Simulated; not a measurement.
# PbOYb3, LC-ωPBE: a self-consistent calculation at fixed positions

Program: an electronic-structure code (development build), plane waves with its own PAW datasets. The cell matches entry 1535983 of the Crystallography Open Database, at 1.014 times its volume per atom.

## Input

Lengths are in Å, energies in eV and positions fractional. Keys for the starting density, mixing and convergence are left out.

```yaml
crystal:
  lattice:
    - [4.881789, 0.0, 0.0]
    - [0.0, 4.881789, 0.0]
    - [0.0, 0.0, 4.881789]
  atoms:
    - { symbol: Pb, position: [0.0, 0.0, 0.0] }
    - { symbol: O, position: [0.5, 0.5, 0.5] }
    - { symbol: Yb, position: [0.0, 0.5, 0.5], spin: 1.0 }
    - { symbol: Yb, position: [0.5, 0.0, 0.5], spin: -1.0 }
    - { symbol: Yb, position: [0.5, 0.5, 0.0], spin: 1.0 }
kpoints:
  mp_grid: { grid: [4, 4, 4], shift: [0, 0, 0] }
magnetization:
  spin_polarized: true
scf:
  occupations: { method: fermi_dirac }
hamiltonian:
  pseudopotentials: { kind: paw }
  xc: lc_wpbe
basis:
  ecutwfc: 420
```

## Result

- Free energy: -53828.9245 eV per cell, -10765.7849 eV per atom (its zero depends on the PAW datasets)
- Energy extrapolated to zero smearing: -53828.9245 eV per cell
- Valence electrons: 92
- k-points at the start of the run: 18
- Spin: collinear, with every site's spin moment under 0.01 μB

Electrons near each atom are the smooth valence density's integral over a sphere (radii in Å: Pb 1.40, O 0.95, Yb 1.40). The spheres may overlap, only waves up to 11 Å⁻¹ are summed, and the values aren't ionic charges.

| Atom | Electrons |
|---|---|
| Pb 1 | 12.21 |
| O 2 | 5.70 |
| Yb 3 | 22.10 |
| Yb 4 | 22.10 |
| Yb 5 | 22.10 |

Long-wave Fourier components of the smooth valence density, as its integral over the cell times exp(-iG·r), in electrons:

| h k l | d, Å | Re | Im |
|---|---|---|---|
| 0 0 1 | 4.882 | -14.7 | 0.00 |
| 0 1 0 | 4.882 | -14.7 | 0.00 |
| 1 0 0 | 4.882 | -14.7 | 0.00 |
| 0 1 1 | 3.452 | -4.22 | 0.00 |
| 0 1 -1 | 3.452 | -4.22 | 0.00 |
| 1 0 1 | 3.452 | -4.22 | 0.00 |
| 1 0 -1 | 3.452 | -4.22 | 0.00 |
| 1 1 0 | 3.452 | -4.22 | 0.00 |
| 1 -1 0 | 3.452 | -4.22 | 0.00 |
| 1 1 1 | 2.818 | 50.3 | 0.00 |
| 1 1 -1 | 2.818 | 50.3 | 0.00 |
| 1 -1 1 | 2.818 | 50.3 | 0.00 |
| 1 -1 -1 | 2.818 | 50.3 | 0.00 |
| 0 0 2 | 2.441 | 52.9 | 0.00 |

This state isn't known to be the ground state.
